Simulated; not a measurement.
# Co2Si2La, PBE: a self-consistent calculation at fixed positions

Program: an electronic-structure code (development build), plane waves with its own PAW datasets. The cell is a known structure type with other elements put in, then strained and with its atoms displaced. It was generated, and needn't be a real material.

## Input

Lengths are in Å, energies in eV and positions fractional. Keys for the starting density, mixing and convergence are left out.

```yaml
crystal:
  lattice:
    - [-0.107772, 4.131028, -0.02974]
    - [4.075548, -0.107772, 0.006408]
    - [1.97595, 2.048466, -5.152402]
  atoms:
    - { symbol: Co, position: [0.773285, 0.241546, 0.492901] }
    - { symbol: Co, position: [0.308159, 0.754567, 0.491526] }
    - { symbol: Si, position: [0.37795, 0.370777, 0.244733] }
    - { symbol: Si, position: [0.614571, 0.611234, 0.759574] }
    - { symbol: La, position: [0.00971, 0.001444, 0.023931] }
kpoints:
  mp_grid: { grid: [5, 5, 4], shift: [0.0, 0.0, 0.5] }
magnetization:
  spin_polarized: false
scf:
  occupations: { method: fermi_dirac }
  lower_state_search: "off"
hamiltonian:
  pseudopotentials: { kind: paw }
  xc: pbe
basis:
  ecutwfc: 420
```

## Result

- Free energy: -17776.8725 eV per cell, -3555.3745 eV per atom (its zero depends on the PAW datasets)
- Energy extrapolated to zero smearing: -17776.7994 eV per cell
- Valence electrons: 53
- k-points at the start of the run: 50
- Spin: not polarised

Electrons near each atom are the smooth valence density's integral over a sphere (radii in Å: Co 1.39, Si 1.40, La 1.40). The spheres may overlap, only waves up to 11 Å⁻¹ are summed, and the values aren't ionic charges.

| Atom | Electrons |
|---|---|
| Co 1 | 16.70 |
| Co 2 | 16.73 |
| Si 3 | 3.59 |
| Si 4 | 3.50 |
| La 5 | 8.26 |

Long-wave Fourier components of the smooth valence density, as its integral over the cell times exp(-iG·r), in electrons:

| h k l | d, Å | Re | Im |
|---|---|---|---|
| 0 0 1 | 5.140 | -22.7 | -2.64 |
| 1 0 1 | 3.849 | 5.87 | -1.85 |
| 1 0 0 | 3.811 | -0.02 | 0.35 |
| 0 1 0 | 3.789 | 4.15 | -0.21 |
| 0 1 1 | 3.782 | 1.93 | -1.08 |
| 1 -1 0 | 2.977 | -18.2 | 6.42 |
| 1 1 1 | 2.825 | -18.5 | 4.07 |
| 1 0 2 | 2.655 | 1.54 | -0.72 |
| 0 1 -1 | 2.625 | 2.86 | 0.53 |
| 0 1 2 | 2.619 | 4.54 | -0.82 |
| 1 0 -1 | 2.618 | 6.42 | -0.49 |
| 1 -1 1 | 2.590 | 25.5 | -5.65 |
| 0 0 2 | 2.570 | 24.4 | 1.42 |
| 1 -1 -1 | 2.563 | 24.7 | -6.90 |

This state isn't known to be the ground state.
